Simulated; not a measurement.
# Be2Li2P2, r2SCAN: a self-consistent calculation at fixed positions

Program: an electronic-structure code (development build), plane waves with its own PAW datasets. The cell is a known structure type with other elements put in, at an estimated volume, with no exact symmetry. It was generated, and needn't be a real material.

## Input

Lengths are in Å, energies in eV and positions fractional. Keys for the starting density, mixing and convergence are left out.

```yaml
crystal:
  lattice:
    - [3.57414995, -0.07058044, 0.01013451]
    - [-0.07058044, 3.52829578, 0.02561954]
    - [0.01690131, 0.0427252, 6.09761751]
  atoms:
    - { symbol: Be, position: [0.962061, 0.005728, 0.008842] }
    - { symbol: Be, position: [0.461444, 0.505616, 0.003244] }
    - { symbol: Li, position: [0.442556, 0.974693, 0.659789] }
    - { symbol: Li, position: [0.935049, 0.592407, 0.378658] }
    - { symbol: P, position: [0.596868, 0.01277, 0.280087] }
    - { symbol: P, position: [0.998066, 0.498353, 0.806438] }
kpoints:
  mp_grid: { grid: [5, 5, 3], shift: [0.5, 0.5, 0.5] }
magnetization:
  spin_polarized: false
scf:
  occupations: { method: gaussian, width: 0.0815 }
  lower_state_search: "off"
hamiltonian:
  pseudopotentials: { kind: paw }
  xc: r2scan
basis:
  ecutwfc: 500
```

## Result

- Free energy: -2117.7048 eV per cell, -352.9508 eV per atom (its zero depends on the PAW datasets)
- Energy extrapolated to zero smearing: -2117.7048 eV per cell
- Valence electrons: 20
- k-points at the start of the run: 38
- Spin: not polarised

Electrons near each atom are the smooth valence density's integral over a sphere (radii in Å: Be 1.31, Li 1.40, P 1.39). The spheres may overlap, only waves up to 11 Å⁻¹ are summed, and the values aren't ionic charges.

| Atom | Electrons |
|---|---|
| Be 1 | 2.27 |
| Be 2 | 2.09 |
| Li 3 | 2.91 |
| Li 4 | 3.22 |
| P 5 | 4.72 |
| P 6 | 4.91 |

Long-wave Fourier components of the smooth valence density, as the integral over the cell of the density times exp(-iG·r), in electrons:

| h k l | d, Å | Re | Im |
|---|---|---|---|
| 0 0 1 | 6.097 | 0.34 | -0.02 |
| 1 0 0 | 3.572 | 0.47 | 1.61 |
| 0 1 0 | 3.526 | 0.30 | 1.25 |
| 1 0 1 | 3.090 | 3.00 | 0.39 |
| 1 0 -1 | 3.074 | -1.53 | -1.11 |
| 0 1 1 | 3.072 | -0.56 | -2.06 |
| 0 0 2 | 3.049 | -2.85 | 2.11 |
| 0 1 -1 | 3.033 | -1.21 | 0.17 |
| 1 -1 0 | 2.561 | -4.17 | -0.92 |
| 1 1 0 | 2.461 | -4.37 | 0.23 |
| 1 -1 -1 | 2.366 | 2.00 | 2.12 |
| 1 -1 1 | 2.356 | 1.52 | 0.30 |
| 1 0 2 | 2.326 | -0.58 | 2.97 |
| 0 1 2 | 2.323 | -1.52 | -3.15 |

This state isn't known to be the ground state.
